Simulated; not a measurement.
# In2Sb4Se8Br2, a composed functional: a self-consistent calculation at fixed positions

Program: an electronic-structure code (development build), plane waves with its own PAW datasets. The cell is a known structure type with other elements put in, then strained and with its atoms displaced. It was generated, and needn't be a real material.

## Input

Lengths are in Å, energies in eV and positions fractional. Keys for the starting density, mixing and convergence are left out.

```yaml
crystal:
  lattice:
    - [-0.050111, 3.844078, -0.063051]
    - [10.405032, -2.052771, -0.153303]
    - [-4.37844, 2.145288, -10.264694]
  atoms:
    - { symbol: In, position: [0.356812, 0.121888, 0.4125] }
    - { symbol: In, position: [0.719732, 0.901394, 0.567609] }
    - { symbol: Sb, position: [0.095428, 0.314036, 0.233448] }
    - { symbol: Sb, position: [0.026611, 0.665066, 0.766444] }
    - { symbol: Sb, position: [0.711757, 0.307657, 0.924059] }
    - { symbol: Sb, position: [0.278089, 0.73409, 0.114083] }
    - { symbol: Se, position: [0.1636, 0.061033, 0.674433] }
    - { symbol: Se, position: [0.793697, 0.928199, 0.319783] }
    - { symbol: Se, position: [0.286713, 0.490294, 0.869753] }
    - { symbol: Se, position: [0.70845, 0.471573, 0.085987] }
    - { symbol: Se, position: [0.140395, 0.167372, 0.957838] }
    - { symbol: Se, position: [0.863414, 0.806125, 0.991192] }
    - { symbol: Se, position: [0.430765, 0.17198, 0.251278] }
    - { symbol: Se, position: [0.54283, 0.874039, 0.813757] }
    - { symbol: Br, position: [0.909257, 0.302221, 0.552979] }
    - { symbol: Br, position: [0.19981, 0.650034, 0.427444] }
kpoints:
  mp_grid: { grid: [5, 2, 2], shift: [0.5, 0.5, 0.5] }
magnetization:
  spin_polarized: false
scf:
  occupations: { method: fermi_dirac }
  lower_state_search: "off"
hamiltonian:
  pseudopotentials: { kind: paw }
  xc:
    exchange: { pbe: { weight: 1.0, kappa: 0.875, mu: 0.1707 } }
    correlation: lda
basis:
  ecutwfc: 420
```

## Result

- Free energy: -86674.5469 eV per cell, -5417.1592 eV per atom (its zero depends on the PAW datasets)
- Energy extrapolated to zero smearing: -86674.5280 eV per cell
- Valence electrons: 228
- k-points at the start of the run: 10
- Spin: not polarised

Electrons near each atom are the smooth valence density's integral over a sphere (radii in Å: In 1.40, Sb 1.40, Se 1.40, Br 1.40). The spheres may overlap, only waves up to 11 Å⁻¹ are summed, and the values aren't ionic charges.

| Atom | Electrons |
|---|---|
| In 1 | 11.93 |
| In 2 | 11.46 |
| Sb 3 | 13.17 |
| Sb 4 | 13.06 |
| Sb 5 | 13.92 |
| Sb 6 | 13.00 |
| Se 7 | 15.17 |
| Se 8 | 15.08 |
| Se 9 | 15.01 |
| Se 10 | 15.79 |
| Se 11 | 15.18 |
| Se 12 | 15.25 |
| Se 13 | 15.84 |
| Se 14 | 15.02 |
| Br 15 | 6.14 |
| Br 16 | 6.04 |

Long-wave Fourier components of the smooth valence density, as its integral over the cell times exp(-iG·r), in electrons:

| h k l | d, Å | Re | Im |
|---|---|---|---|
| 0 0 1 | 10.305 | 38.8 | 1.94 |
| 0 1 0 | 9.623 | 22.2 | -6.47 |
| 0 1 -1 | 8.887 | -13.7 | 3.91 |
| 0 1 1 | 6.001 | -55.4 | 2.29 |
| 0 1 -2 | 5.475 | -18.8 | -3.67 |
| 0 2 -1 | 5.164 | -20.6 | -1.65 |
| 0 0 2 | 5.152 | -5.19 | 19.9 |
| 0 2 0 | 4.812 | -16.2 | 8.39 |
| 0 2 -2 | 4.444 | -7.79 | 8.47 |
| 0 1 2 | 3.966 | -1.46 | 5.79 |
| 0 2 1 | 3.843 | -19.6 | 27.2 |
| 1 -1 1 | 3.785 | -5.21 | -9.20 |
| 1 0 0 | 3.725 | 8.43 | -8.38 |
| 0 1 -3 | 3.704 | -11.5 | -23.8 |

This state isn't known to be the ground state.
